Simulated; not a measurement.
# Ni4Si2O8, r2SCAN: a self-consistent calculation at fixed positions

Program: an electronic-structure code (development build), plane waves with its own PAW datasets. The cell is strained, with displaced atoms. It was generated, and needn't be a real material.

## Input

Lengths are in Å, energies in eV and positions fractional. Keys for the starting density, mixing and convergence are left out.

```yaml
crystal:
  lattice:
    - [-0.072446, 4.105554, 4.148852]
    - [4.025854, 0.026606, 4.0498]
    - [4.026838, 4.007485, 0.025622]
  atoms:
    - { symbol: Ni, position: [0.603738, 0.660207, 0.581915] }
    - { symbol: Ni, position: [0.143988, 0.590237, 0.626743] }
    - { symbol: Ni, position: [0.625645, 0.601546, 0.161138] }
    - { symbol: Ni, position: [0.612475, 0.119144, 0.671388] }
    - { symbol: Si, position: [0.985534, 0.005094, 0.97192] }
    - { symbol: Si, position: [0.241984, 0.274924, 0.242818] }
    - { symbol: O, position: [0.364895, 0.376295, 0.370942] }
    - { symbol: O, position: [0.337003, 0.840662, 0.924931] }
    - { symbol: O, position: [0.403016, 0.416368, 0.86016] }
    - { symbol: O, position: [0.889471, 0.357554, 0.858646] }
    - { symbol: O, position: [0.916866, 0.35822, 0.331378] }
    - { symbol: O, position: [0.839238, 0.900768, 0.92044] }
    - { symbol: O, position: [0.388652, 0.885571, 0.371892] }
    - { symbol: O, position: [0.876067, 0.858808, 0.369143] }
kpoints:
  mp_grid: { grid: [4, 4, 4], shift: [0.5, 0.0, 0.5] }
magnetization:
  spin_polarized: false
scf:
  occupations: { method: fermi_dirac, width: 0.01 }
  lower_state_search: "off"
hamiltonian:
  pseudopotentials: { kind: paw }
  xc: r2scan
basis:
  ecutwfc: 500
```

## Result

- Free energy: -29204.5695 eV per cell, -2086.0407 eV per atom (its zero depends on the PAW datasets)
- Energy extrapolated to zero smearing: -29204.5651 eV per cell
- Valence electrons: 128
- k-points at the start of the run: 32
- Spin: not polarised

Electrons near each atom are the smooth valence density's integral over a sphere (radii in Å: Ni 1.38, Si 1.40, O 0.95). The spheres may overlap, only waves up to 11 Å⁻¹ are summed, and the values aren't ionic charges.

| Atom | Electrons |
|---|---|
| Ni 1 | 18.54 |
| Ni 2 | 17.76 |
| Ni 3 | 17.87 |
| Ni 4 | 17.57 |
| Si 5 | 7.05 |
| Si 6 | 6.07 |
| O 7 | 5.86 |
| O 8 | 5.76 |
| O 9 | 5.82 |
| O 10 | 5.82 |
| O 11 | 5.89 |
| O 12 | 6.02 |
| O 13 | 5.85 |
| O 14 | 5.70 |

Long-wave Fourier components of the smooth valence density, as the integral over the cell of the density times exp(-iG·r), in electrons:

| h k l | d, Å | Re | Im |
|---|---|---|---|
| 1 0 0 | 4.796 | -23.0 | 16.0 |
| 1 1 1 | 4.684 | -19.6 | -12.0 |
| 0 0 1 | 4.644 | -18.9 | 14.6 |
| 0 1 0 | 4.644 | -21.4 | 18.7 |
| 1 1 0 | 4.085 | -0.50 | 0.45 |
| 0 1 1 | 4.062 | 10.4 | -0.26 |
| 1 0 1 | 4.041 | 7.70 | 1.28 |
| 2 1 1 | 2.918 | 1.62 | -10.0 |
| 1 0 -1 | 2.906 | 1.75 | 3.82 |
| 1 -1 0 | 2.890 | 1.18 | 11.1 |
| 1 2 1 | 2.855 | 0.20 | 9.38 |
| 1 1 2 | 2.841 | 2.30 | -2.99 |
| 0 1 -1 | 2.830 | 0.82 | -9.23 |
| 2 1 0 | 2.497 | 13.5 | 13.0 |

This state isn't known to be the ground state. Spin polarisation was switched off, and a magnetic state may lie much lower.
